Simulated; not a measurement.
# BaF5RhRb2, PBEsol: a self-consistent calculation at fixed positions

Program: an electronic-structure code (development build), plane waves with its own PAW datasets. The cell is a crystal's, with a point defect. It was generated, and needn't be a real material.

## Input

Lengths are in Å, energies in eV and positions fractional. Keys for the starting density, mixing and convergence are left out.

```yaml
crystal:
  lattice:
    - [-0.004402, 4.330708, 4.519414]
    - [4.417572, -0.061504, 4.576516]
    - [4.33589, 4.306127, 0.020179]
  atoms:
    - { symbol: Ba, position: [0.508228, 0.502554, 0.493351] }
    - { symbol: F, position: [0.779605, 0.223075, 0.222389] }
    - { symbol: F, position: [0.223425, 0.775156, 0.220371] }
    - { symbol: F, position: [0.781797, 0.230051, 0.769084] }
    - { symbol: F, position: [0.224993, 0.22049, 0.782098] }
    - { symbol: F, position: [0.771714, 0.77705, 0.231356] }
    - { symbol: Rh, position: [0.003431, 0.996848, 0.00457] }
    - { symbol: Rb, position: [0.252528, 0.247611, 0.249908] }
    - { symbol: Rb, position: [0.746454, 0.748938, 0.757126] }
kpoints:
  mp_grid: { grid: [4, 4, 4], shift: [0.5, 0.5, 0.5] }
magnetization:
  spin_polarized: false
scf:
  occupations: { method: fermi_dirac, width: 0.1171 }
  lower_state_search: "off"
hamiltonian:
  pseudopotentials: { kind: paw }
  xc: pbesol
basis:
  ecutwfc: 420
```

## Result

- Free energy: -22643.0371 eV per cell, -2515.8930 eV per atom (its zero depends on the PAW datasets)
- Energy extrapolated to zero smearing: -22643.0135 eV per cell
- Valence electrons: 80
- k-points at the start of the run: 32
- Spin: not polarised

Electrons near each atom are the smooth valence density's integral over a sphere (radii in Å: Ba 1.40, F 0.96, Rh 1.40, Rb 1.40). The spheres may overlap, only waves up to 11 Å⁻¹ are summed, and the values aren't ionic charges.

| Atom | Electrons |
|---|---|
| Ba 1 | 7.49 |
| F 2 | 6.76 |
| F 3 | 6.75 |
| F 4 | 6.72 |
| F 5 | 6.69 |
| F 6 | 6.70 |
| Rh 7 | 16.75 |
| Rb 8 | 7.45 |
| Rb 9 | 7.45 |

Long-wave Fourier components of the smooth valence density, as its integral over the cell times exp(-iG·r), in electrons:

| h k l | d, Å | Re | Im |
|---|---|---|---|
| 0 1 0 | 5.181 | 13.0 | -5.92 |
| 1 0 0 | 5.094 | 13.0 | 6.26 |
| 1 1 1 | 5.084 | 13.3 | -6.58 |
| 0 0 1 | 5.054 | 13.2 | -6.94 |
| 1 1 0 | 4.537 | 14.6 | -1.35 |
| 0 1 1 | 4.378 | 26.3 | -1.98 |
| 1 0 1 | 4.348 | 14.5 | -1.18 |
| 1 2 1 | 3.178 | 19.0 | -1.90 |
| 0 1 -1 | 3.152 | 8.09 | 0.59 |
| 2 1 1 | 3.127 | 8.12 | -0.75 |
| 1 0 -1 | 3.124 | 18.5 | 0.64 |
| 1 -1 0 | 3.116 | 18.6 | 1.17 |
| 1 1 2 | 3.055 | 18.1 | -3.56 |
| 1 2 0 | 2.741 | 3.93 | -4.82 |

This state isn't known to be the ground state.
